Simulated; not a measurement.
# CaMgC2O6, PBE: a self-consistent calculation at fixed positions

Program: an electronic-structure code (development build), plane waves with its own PAW datasets. The cell is a slab in vacuum. It was generated, and needn't be a real material.

## Input

Lengths are in Å, energies in eV and positions fractional. Keys for the starting density, mixing and convergence are left out.

```yaml
crystal:
  lattice:
    - [4.954509, 0.0, 0.0]
    - [-2.353583, -8.941848, 0.0]
    - [0.0, 0.0, 19.02666178]
  atoms:
    - { symbol: Ca, position: [0.174929, 0.748229, 0.51639707] }
    - { symbol: Mg, position: [0.553701, 0.451031, 0.44674153] }
    - { symbol: C, position: [0.007956, 0.396092, 0.55325847] }
    - { symbol: C, position: [0.36468, 0.095424, 0.49975419] }
    - { symbol: O, position: [0.873577, 0.499687, 0.51786559] }
    - { symbol: O, position: [0.277099, 0.422833, 0.54391895] }
    - { symbol: O, position: [0.568139, 0.681457, 0.45502812] }
    - { symbol: O, position: [0.489411, 0.018129, 0.5220336] }
    - { symbol: O, position: [0.06467, 0.073666, 0.4909443] }
    - { symbol: O, position: [0.544586, 0.211464, 0.45257446] }
kpoints:
  mp_grid: { grid: [4, 2, 1], shift: [0.5, 0.5, 0.0] }
magnetization:
  spin_polarized: false
scf:
  occupations: { method: fermi_dirac }
  lower_state_search: "off"
hamiltonian:
  pseudopotentials: { kind: paw }
  xc: pbe
efield:
  axis: 3
  dipole_correction: true
  amplitude: 0.135
basis:
  ecutwfc: 420
```

## Result

- Free energy: -7641.3506 eV per cell, -764.1351 eV per atom (its zero depends on the PAW datasets)
- Energy extrapolated to zero smearing: -7641.2324 eV per cell
- Valence electrons: 64
- k-points at the start of the run: 4
- Spin: not polarised

Electrons near each atom are the smooth valence density's integral over a sphere (radii in Å: Ca 1.40, Mg 1.40, C 1.06, O 0.95). The spheres may overlap, only waves up to 11 Å⁻¹ are summed, and the values aren't ionic charges.

| Atom | Electrons |
|---|---|
| Ca 1 | 8.25 |
| Mg 2 | 8.99 |
| C 3 | 4.34 |
| C 4 | 5.51 |
| O 5 | 5.72 |
| O 6 | 5.78 |
| O 7 | 5.43 |
| O 8 | 6.12 |
| O 9 | 5.56 |
| O 10 | 5.60 |

Long-wave Fourier components of the smooth valence density, as its integral over the cell times exp(-iG·r), in electrons:

| h k l | d, Å | Re | Im |
|---|---|---|---|
| 0 0 1 | 19.027 | -61.7 | -1.66 |
| 0 0 2 | 9.513 | 55.1 | 2.95 |
| 0 1 0 | 8.942 | -9.67 | -4.66 |
| 0 1 1 | 8.093 | 8.40 | 4.73 |
| 0 1 -1 | 8.093 | 9.18 | 3.76 |
| 0 1 2 | 6.516 | -5.48 | -4.01 |
| 0 1 -2 | 6.516 | -7.13 | -2.18 |
| 0 0 3 | 6.342 | -45.3 | -3.62 |
| 0 1 3 | 5.173 | 1.38 | 2.67 |
| 0 1 -3 | 5.173 | 4.02 | 0.19 |
| 1 0 0 | 4.791 | -11.3 | -6.00 |
| 1 -1 0 | 4.757 | -1.46 | -10.3 |
| 0 0 4 | 4.757 | 34.0 | 3.50 |
| 1 0 1 | 4.646 | 14.0 | 11.9 |

This state isn't known to be the ground state.
